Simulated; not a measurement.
# Ge2H8, PBE: a self-consistent calculation at fixed positions

Program: an electronic-structure code (development build), plane waves with its own PAW datasets. The cell is a known structure type with other elements put in, then strained and with its atoms displaced. It was generated, and needn't be a real material.

## Input

Lengths are in Å, energies in eV and positions fractional. Keys for the starting density, mixing and convergence are left out.

```yaml
crystal:
  lattice:
    - [0.007836, 4.203981, -0.007744]
    - [4.140513, -2.094345, 0.064922]
    - [-0.244251, 2.114734, -7.327029]
  atoms:
    - { symbol: Ge, position: [0.942938, 0.779617, 0.753302] }
    - { symbol: Ge, position: [0.050837, 0.255153, 0.271521] }
    - { symbol: H, position: [0.000975, 0.480717, 0.798454] }
    - { symbol: H, position: [0.321761, 0.039394, 0.695649] }
    - { symbol: H, position: [0.007, 0.547635, 0.198836] }
    - { symbol: H, position: [0.698406, 0.980319, 0.321504] }
    - { symbol: H, position: [0.715959, 0.684805, 0.584541] }
    - { symbol: H, position: [0.70223, 0.870146, 0.91865] }
    - { symbol: H, position: [0.297268, 0.369894, 0.396287] }
    - { symbol: H, position: [0.391725, 0.178598, 0.074085] }
kpoints:
  mp_grid: { grid: [5, 4, 3], shift: [0.0, 0.5, 0.0] }
magnetization:
  spin_polarized: false
scf:
  occupations: { method: fermi_dirac }
  lower_state_search: "off"
hamiltonian:
  pseudopotentials: { kind: paw }
  xc: pbe
basis:
  ecutwfc: 420
```

## Result

- Free energy: -8714.6450 eV per cell, -871.4645 eV per atom (its zero depends on the PAW datasets)
- Energy extrapolated to zero smearing: -8714.6450 eV per cell
- Valence electrons: 36
- k-points at the start of the run: 30
- Spin: not polarised

Electrons near each atom are the smooth valence density's integral over a sphere (radii in Å: Ge 1.40, H 0.66). The spheres may overlap, only waves up to 11 Å⁻¹ are summed, and the values aren't ionic charges.

| Atom | Electrons |
|---|---|
| Ge 1 | 13.43 |
| Ge 2 | 13.40 |
| H 3 | 0.65 |
| H 4 | 0.71 |
| H 5 | 0.63 |
| H 6 | 0.73 |
| H 7 | 0.62 |
| H 8 | 0.70 |
| H 9 | 0.73 |
| H 10 | 0.57 |

Long-wave Fourier components of the smooth valence density, as its integral over the cell times exp(-iG·r), in electrons:

| h k l | d, Å | Re | Im |
|---|---|---|---|
| 0 0 1 | 7.319 | -1.47 | 0.12 |
| 0 1 0 | 4.140 | 1.72 | -0.14 |
| 0 1 -1 | 3.681 | 22.3 | -1.18 |
| 0 0 2 | 3.659 | -21.8 | 3.43 |
| 1 0 0 | 3.653 | 19.8 | 0.59 |
| 1 -1 1 | 3.648 | 18.6 | 0.66 |
| 1 0 1 | 3.620 | -8.07 | 0.65 |
| 1 -1 0 | 3.604 | 8.71 | 1.07 |
| 0 1 1 | 3.531 | -21.0 | 3.93 |
| 1 -1 2 | 3.006 | -10.3 | 0.54 |
| 1 0 -1 | 3.003 | 5.71 | 0.45 |
| 1 0 2 | 2.949 | -18.9 | 2.85 |
| 1 -1 -1 | 2.934 | -19.0 | -3.98 |
| 0 1 -2 | 2.810 | -3.32 | -0.18 |

This state isn't known to be the ground state.
